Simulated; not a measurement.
# ZnF2, r2SCAN: a self-consistent calculation at fixed positions

Program: an electronic-structure code (development build), plane waves with its own PAW datasets. The cell is a known structure type with other elements put in, then strained and with its atoms displaced. It was generated, and needn't be a real material.

## Input

Lengths are in Å, energies in eV and positions fractional. Keys for the starting density, mixing and convergence are left out.

```yaml
crystal:
  lattice:
    - [-0.001746, 2.517083, 2.516296]
    - [2.517431, 0.001384, 2.513166]
    - [2.516654, 2.513176, 0.002161]
  atoms:
    - { symbol: Zn, position: [0.928781, 0.094492, 0.988557] }
    - { symbol: F, position: [0.247691, 0.21289, 0.315325] }
    - { symbol: F, position: [0.812273, 0.754416, 0.721652] }
kpoints:
  mp_grid: { grid: [6, 6, 6], shift: [0.5, 0.5, 0.5] }
magnetization:
  spin_polarized: false
scf:
  occupations: { method: fermi_dirac, width: 0.0281 }
  lower_state_search: "off"
hamiltonian:
  pseudopotentials: { kind: paw }
  xc: r2scan
basis:
  ecutwfc: 500
```

## Result

- Free energy: -4946.4241 eV per cell, -1648.8080 eV per atom (its zero depends on the PAW datasets)
- Energy extrapolated to zero smearing: -4946.4241 eV per cell
- Valence electrons: 26
- k-points at the start of the run: 108
- Spin: not polarised

Electrons near each atom are the smooth valence density's integral over a sphere (radii in Å: Zn 1.40, F 0.96). The spheres may overlap, only waves up to 11 Å⁻¹ are summed, and the values aren't ionic charges.

| Atom | Electrons |
|---|---|
| Zn 1 | 11.42 |
| F 2 | 6.78 |
| F 3 | 6.78 |

Long-wave Fourier components of the smooth valence density, as its integral over the cell times exp(-iG·r), in electrons:

| h k l | d, Å | Re | Im |
|---|---|---|---|
| 1 0 0 | 2.908 | 9.57 | 3.15 |
| 1 1 1 | 2.905 | 7.81 | -0.53 |
| 0 1 0 | 2.903 | 8.23 | -4.46 |
| 0 0 1 | 2.902 | 5.10 | 0.95 |
| 0 1 1 | 2.518 | -3.17 | -3.69 |
| 1 0 1 | 2.514 | -2.78 | 6.77 |
| 1 1 0 | 2.514 | -1.79 | -0.31 |
| 1 -1 0 | 1.780 | 9.62 | 3.16 |
| 2 1 1 | 1.780 | 11.8 | -0.39 |
| 1 0 -1 | 1.779 | 11.6 | 1.75 |
| 1 2 1 | 1.779 | 11.5 | -4.36 |
| 1 1 2 | 1.778 | 12.3 | -2.11 |
| 0 1 -1 | 1.776 | 10.8 | -2.30 |
| 1 -1 -1 | 1.519 | 0.95 | 4.53 |

This state isn't known to be the ground state.
